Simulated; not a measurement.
# P4Zr8, r2SCAN: a self-consistent calculation at fixed positions

Program: an electronic-structure code (development build), plane waves with its own PAW datasets. The cell is a known structure type with other elements put in, at an estimated volume. It was generated, and needn't be a real material.

## Input

Lengths are in Å, energies in eV and positions fractional. Keys for the starting density, mixing and convergence are left out.

```yaml
crystal:
  lattice:
    - [5.294237, 0.0, 0.0]
    - [0.0, 6.736595, 0.0]
    - [0.0, 0.0, 5.825338]
  atoms:
    - { symbol: P, position: [0.0, 0.375, 0.25] }
    - { symbol: P, position: [0.5, 0.125, 0.75] }
    - { symbol: P, position: [0.0, 0.625, 0.75] }
    - { symbol: P, position: [0.5, 0.875, 0.25] }
    - { symbol: Zr, position: [0.245, 0.125, 0.083] }
    - { symbol: Zr, position: [0.255, 0.375, 0.583] }
    - { symbol: Zr, position: [0.745, 0.375, 0.917] }
    - { symbol: Zr, position: [0.755, 0.125, 0.417] }
    - { symbol: Zr, position: [0.755, 0.875, 0.917] }
    - { symbol: Zr, position: [0.745, 0.625, 0.417] }
    - { symbol: Zr, position: [0.255, 0.625, 0.083] }
    - { symbol: Zr, position: [0.245, 0.875, 0.583] }
kpoints:
  mp_grid: { grid: [4, 3, 3], shift: [0.0, 0.0, 0.0] }
magnetization:
  spin_polarized: false
scf:
  occupations: { method: methfessel_paxton, width: 0.0319 }
  lower_state_search: "off"
hamiltonian:
  pseudopotentials: { kind: paw }
  xc: r2scan
basis:
  ecutwfc: 500
```

## Result

- Free energy: -36602.1993 eV per cell, -3050.1833 eV per atom (its zero depends on the PAW datasets)
- Energy extrapolated to zero smearing: -36602.1995 eV per cell
- Valence electrons: 116
- k-points at the start of the run: 12
- Spin: not polarised

Electrons near each atom are the smooth valence density's integral over a sphere (radii in Å: P 1.39, Zr 1.40). The spheres may overlap, only waves up to 11 Å⁻¹ are summed, and the values aren't ionic charges.

| Atom | Electrons |
|---|---|
| P 1 | 5.83 |
| P 2 | 5.83 |
| P 3 | 5.83 |
| P 4 | 5.83 |
| Zr 5 | 10.47 |
| Zr 6 | 10.47 |
| Zr 7 | 10.47 |
| Zr 8 | 10.47 |
| Zr 9 | 10.47 |
| Zr 10 | 10.47 |
| Zr 11 | 10.47 |
| Zr 12 | 10.47 |

Long-wave Fourier components of the smooth valence density, as its integral over the cell times exp(-iG·r), in electrons:

| h k l | d, Å | Re | Im |
|---|---|---|---|
| 1 1 0 | 4.163 | -7.19 | 0.00 |
| 1 -1 0 | 4.163 | -7.19 | 0.00 |
| 1 1 1 | 3.387 | -7.23 | 0.00 |
| 1 1 -1 | 3.387 | 7.23 | 0.00 |
| 1 -1 1 | 3.387 | 7.23 | 0.00 |
| 1 -1 -1 | 3.387 | -7.23 | 0.00 |
| 0 2 1 | 2.916 | -15.7 | 0.00 |
| 0 2 -1 | 2.916 | 15.7 | 0.00 |
| 0 0 2 | 2.913 | 16.0 | 0.00 |
| 2 0 0 | 2.647 | -34.7 | 0.00 |
| 1 2 1 | 2.554 | -33.2 | 0.00 |
| 1 2 -1 | 2.554 | -33.2 | 0.00 |
| 1 -2 1 | 2.554 | 33.2 | 0.00 |
| 1 -2 -1 | 2.554 | 33.2 | 0.00 |

This state isn't known to be the ground state.
